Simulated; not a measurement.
# TlS2Cr, PBE +U with spin-orbit coupling: a self-consistent calculation at fixed positions

Program: an electronic-structure code (development build), plane waves with its own PAW datasets. The cell is a slab in vacuum. It was generated, and needn't be a real material.

## Input

Lengths are in Å, energies in eV and positions fractional. Keys for the starting density, mixing and convergence are left out.

```yaml
crystal:
  lattice:
    - [7.649173, 0.0, 0.0]
    - [-2.505065, 8.568573, 0.0]
    - [0.0, 0.0, 11.485272]
  atoms:
    - { symbol: Tl, position: [0.507117, 0.392492, 0.063052] }
    - { symbol: S, position: [0.179848, 0.537528, 0.039653] }
    - { symbol: Cr, position: [0.008434, 0.288071, 0.082625], spin: 3, spin_axis: [1.0, 0.0, 0.0] }
    - { symbol: S, position: [0.840377, 0.675028, 0.019093] }
kpoints:
  mp_grid: { grid: [3, 2, 1], shift: [0.0, 0.0, 0.0] }
magnetization:
  noncollinear: true
  spin_orbit: true
scf:
  occupations: { method: fermi_dirac }
hamiltonian:
  pseudopotentials: { kind: paw_fr }
  xc: pbe
  hubbard:
    projectors: all-electron-ortho-atomic
    sites: [{ species: Cr, l: d, u_eff: 4.81 }]
basis:
  ecutwfc: 420
```

## Result

- Free energy: -16656.1506 eV per cell, -4164.0377 eV per atom (its zero depends on the PAW datasets)
- Energy extrapolated to zero smearing: -16656.0985 eV per cell
- Valence electrons: 39
- k-points at the start of the run: 6
- Spin: spinor wavefunctions
- Total spin moment of the cell: about (0.1, 0.6, 3.0) μB

Electrons near each atom are the smooth valence density's integral over a sphere (radii in Å: Tl 1.40, S 1.32, Cr 1.40). The spheres may overlap, only waves up to 11 Å⁻¹ are summed, and the values aren't ionic charges. The spin moments are the program's own, under a smooth weight round each atom that overlaps its neighbours', so an atom can show some of a neighbour's spin and they needn't add up to the total.

| Atom | Electrons | Spin moment (x, y, z), μB |
|---|---|---|
| Tl 1 | 11.12 | 0.00, 0.00, -0.01 |
| S 2 | 5.06 | -0.01, -0.08, -0.43 |
| Cr 3 | 12.90 | 0.12, 0.71, 3.81 |
| S 4 | 4.85 | -0.02, -0.14, -0.74 |

Eigenvalues of the Hubbard occupation matrices (spin and orbital together):

- Cr 3 3d: 0.00 0.00 0.02 0.02 0.04 0.90 0.96 0.97 1.00 1.00

Long-wave Fourier components of the smooth valence density, as its integral over the cell times exp(-iG·r), in electrons:

| h k l | d, Å | Re | Im |
|---|---|---|---|
| 0 0 1 | 11.485 | 34.3 | -13.4 |
| 0 1 0 | 8.569 | -20.3 | -13.6 |
| 1 0 0 | 7.342 | 6.63 | -0.65 |
| 0 1 1 | 6.868 | -25.9 | -4.78 |
| 0 1 -1 | 6.868 | -10.2 | -17.7 |
| 1 -1 0 | 6.558 | 5.26 | 4.61 |
| 1 0 1 | 6.186 | 4.73 | -3.22 |
| 1 0 -1 | 6.186 | 6.38 | 2.35 |
| 0 0 2 | 5.743 | 22.6 | -21.5 |
| 1 -1 1 | 5.695 | 8.44 | 2.04 |
| 1 -1 -1 | 5.695 | 1.17 | 4.94 |
| 1 1 0 | 4.933 | -1.01 | -0.51 |
| 0 1 2 | 4.770 | -25.1 | 4.98 |
| 0 1 -2 | 4.770 | 0.23 | -15.8 |

This state isn't known to be the ground state.
